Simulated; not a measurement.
# Ti2Ni2Lu, r2SCAN: a self-consistent calculation at fixed positions

Program: an electronic-structure code (development build), plane waves with its own PAW datasets. The cell is disordered. It was generated, and needn't be a real material.

## Input

Lengths are in Å, energies in eV and positions fractional. Keys for the starting density, mixing and convergence are left out.

```yaml
crystal:
  lattice:
    - [4.068641, 1.06368, 0.170103]
    - [-2.743338, 3.84224, -0.444308]
    - [0.008798, 0.504616, 4.023652]
  atoms:
    - { symbol: Ti, position: [0.729639, 0.842037, 0.655798] }
    - { symbol: Ti, position: [0.342708, 0.898064, 0.154575] }
    - { symbol: Ni, position: [0.355054, 0.250362, 0.568955] }
    - { symbol: Ni, position: [0.631587, 0.565787, 0.1664] }
    - { symbol: Lu, position: [0.011054, 0.27844, 0.091712] }
kpoints:
  mp_grid: { grid: [5, 4, 5], shift: [0.5, 0.0, 0.5] }
magnetization:
  spin_polarized: false
scf:
  occupations: { method: fermi_dirac }
  lower_state_search: "off"
hamiltonian:
  pseudopotentials: { kind: paw }
  xc: r2scan
basis:
  ecutwfc: 500
```

## Result

- Free energy: -31441.4412 eV per cell, -6288.2882 eV per atom (its zero depends on the PAW datasets)
- Energy extrapolated to zero smearing: -31441.3501 eV per cell
- Valence electrons: 85
- k-points at the start of the run: 51
- Spin: not polarised

Electrons near each atom are the smooth valence density's integral over a sphere (radii in Å: Ti 1.40, Ni 1.38, Lu 1.40). The spheres may overlap, only waves up to 11 Å⁻¹ are summed, and the values aren't ionic charges.

| Atom | Electrons |
|---|---|
| Ti 1 | 11.11 |
| Ti 2 | 11.25 |
| Ni 3 | 18.10 |
| Ni 4 | 18.39 |
| Lu 5 | 23.49 |

Long-wave Fourier components of the smooth valence density, as its integral over the cell times exp(-iG·r), in electrons:

| h k l | d, Å | Re | Im |
|---|---|---|---|
| 0 1 0 | 4.424 | -5.49 | -16.4 |
| 0 0 1 | 4.042 | 10.6 | -17.7 |
| 1 0 0 | 3.916 | -5.89 | -0.82 |
| 1 -1 0 | 3.657 | 21.8 | 6.56 |
| 0 1 1 | 3.038 | -7.98 | 11.0 |
| 1 0 1 | 2.934 | 17.0 | 4.14 |
| 0 1 -1 | 2.933 | -7.43 | -10.8 |
| 1 -1 1 | 2.777 | -9.25 | 19.1 |
| 1 0 -1 | 2.705 | 12.8 | 8.51 |
| 1 -1 -1 | 2.651 | -13.1 | 9.98 |
| 1 1 0 | 2.517 | -14.9 | -22.5 |
| 1 -2 0 | 2.316 | -18.3 | 5.11 |
| 0 2 0 | 2.212 | -17.2 | 6.74 |
| 1 1 1 | 2.210 | -15.9 | -36.5 |

This state isn't known to be the ground state.
